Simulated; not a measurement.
# La3B, PBE: a self-consistent calculation at fixed positions

Program: an electronic-structure code (development build), plane waves with its own PAW datasets. The cell is a known structure type with other elements put in, at an estimated volume. It was generated, and needn't be a real material.

## Input

Lengths are in Å, energies in eV and positions fractional. Keys for the starting density, mixing and convergence are left out.

```yaml
crystal:
  lattice:
    - [5.290177, 0.0, 0.0]
    - [0.0, 5.290177, 0.0]
    - [0.0, 0.0, 5.290177]
  atoms:
    - { symbol: La, position: [0.0, 0.5, 0.5] }
    - { symbol: La, position: [0.5, 0.0, 0.5] }
    - { symbol: La, position: [0.5, 0.5, 0.0] }
    - { symbol: B, position: [0.0, 0.0, 0.0] }
kpoints:
  mp_grid: { grid: [4, 4, 4], shift: [0.0, 0.0, 0.0] }
magnetization:
  spin_polarized: false
scf:
  occupations: { method: fermi_dirac, width: 0.0806 }
  lower_state_search: "off"
hamiltonian:
  pseudopotentials: { kind: paw }
  xc: pbe
basis:
  ecutwfc: 420
```

## Result

- Free energy: -18902.8825 eV per cell, -4725.7206 eV per atom (its zero depends on the PAW datasets)
- Energy extrapolated to zero smearing: -18902.7864 eV per cell
- Valence electrons: 36
- k-points at the start of the run: 10
- Spin: not polarised

Electrons near each atom are the smooth valence density's integral over a sphere (radii in Å: La 1.40, B 1.15). The spheres may overlap, only waves up to 11 Å⁻¹ are summed, and the values aren't ionic charges.

| Atom | Electrons |
|---|---|
| La 1 | 8.18 |
| La 2 | 8.18 |
| La 3 | 8.18 |
| B 4 | 1.98 |

Long-wave Fourier components of the smooth valence density, as its integral over the cell times exp(-iG·r), in electrons:

| h k l | d, Å | Re | Im |
|---|---|---|---|
| 0 0 1 | 5.290 | -5.19 | 0.00 |
| 0 1 0 | 5.290 | -5.19 | 0.00 |
| 1 0 0 | 5.290 | -5.19 | 0.00 |
| 0 1 1 | 3.741 | -3.54 | 0.00 |
| 0 1 -1 | 3.741 | -3.54 | 0.00 |
| 1 0 1 | 3.741 | -3.54 | 0.00 |
| 1 0 -1 | 3.741 | -3.54 | 0.00 |
| 1 1 0 | 3.741 | -3.54 | 0.00 |
| 1 -1 0 | 3.741 | -3.54 | 0.00 |
| 1 1 1 | 3.054 | 13.4 | 0.00 |
| 1 1 -1 | 3.054 | 13.4 | 0.00 |
| 1 -1 1 | 3.054 | 13.4 | 0.00 |
| 1 -1 -1 | 3.054 | 13.4 | 0.00 |
| 0 0 2 | 2.645 | 10.3 | 0.00 |

This state isn't known to be the ground state.
